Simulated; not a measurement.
# Ca2C2F6, PBE: a self-consistent calculation at fixed positions

Program: an electronic-structure code (development build), plane waves with its own PAW datasets. The cell is a known structure type with other elements put in, then strained and with its atoms displaced. It was generated, and needn't be a real material.

## Input

Lengths are in Å, energies in eV and positions fractional. Keys for the starting density, mixing and convergence are left out.

```yaml
crystal:
  lattice:
    - [5.309703, 0.03312, 0.047563]
    - [-2.626169, 4.509812, -0.003634]
    - [-2.591063, 1.518752, 6.012404]
  atoms:
    - { symbol: Ca, position: [0.011834, 0.030114, 0.975401] }
    - { symbol: Ca, position: [0.472875, 0.49931, 0.502095] }
    - { symbol: C, position: [0.260017, 0.746691, 0.737181] }
    - { symbol: C, position: [0.753298, 0.278907, 0.241425] }
    - { symbol: F, position: [0.482589, 0.749241, 0.746998] }
    - { symbol: F, position: [0.305734, 0.016518, 0.7515] }
    - { symbol: F, position: [0.971856, 0.481072, 0.750052] }
    - { symbol: F, position: [0.466493, 0.26482, 0.242123] }
    - { symbol: F, position: [0.766445, 0.975335, 0.256799] }
    - { symbol: F, position: [0.019647, 0.49984, 0.273411] }
kpoints:
  mp_grid: { grid: [4, 4, 3], shift: [0.0, 0.0, 0.0] }
magnetization:
  spin_polarized: false
scf:
  occupations: { method: fermi_dirac }
  lower_state_search: "off"
hamiltonian:
  pseudopotentials: { kind: paw }
  xc: pbe
basis:
  ecutwfc: 420
```

## Result

- Free energy: -8972.7445 eV per cell, -897.2744 eV per atom (its zero depends on the PAW datasets)
- Energy extrapolated to zero smearing: -8972.6556 eV per cell
- Valence electrons: 70
- k-points at the start of the run: 26
- Spin: not polarised

Electrons near each atom are the smooth valence density's integral over a sphere (radii in Å: Ca 1.40, C 1.06, F 0.96). The spheres may overlap, only waves up to 11 Å⁻¹ are summed, and the values aren't ionic charges.

| Atom | Electrons |
|---|---|
| Ca 1 | 8.37 |
| Ca 2 | 8.39 |
| C 3 | 6.19 |
| C 4 | 4.64 |
| F 5 | 7.15 |
| F 6 | 6.91 |
| F 7 | 6.78 |
| F 8 | 6.78 |
| F 9 | 6.73 |
| F 10 | 6.92 |

Long-wave Fourier components of the smooth valence density, as its integral over the cell times exp(-iG·r), in electrons:

| h k l | d, Å | Re | Im |
|---|---|---|---|
| 0 0 1 | 6.029 | -1.19 | 1.26 |
| 1 0 0 | 4.484 | -1.44 | -2.83 |
| 1 -1 -1 | 4.405 | 0.72 | 3.30 |
| 0 1 0 | 4.382 | -1.32 | -1.91 |
| 1 -1 0 | 4.086 | -2.91 | 2.18 |
| 1 0 -1 | 4.071 | -2.72 | 2.78 |
| 0 1 1 | 4.061 | -1.17 | -0.45 |
| 1 0 1 | 3.259 | 23.8 | -0.88 |
| 1 -1 -2 | 3.191 | 26.2 | 0.44 |
| 0 1 -1 | 3.185 | 25.1 | -3.58 |
| 0 0 2 | 3.014 | -24.7 | 2.19 |
| 1 -1 1 | 2.848 | 1.19 | -5.13 |
| 0 1 2 | 2.838 | 0.32 | 0.22 |
| 1 0 -2 | 2.817 | 1.63 | -4.15 |

This state isn't known to be the ground state.
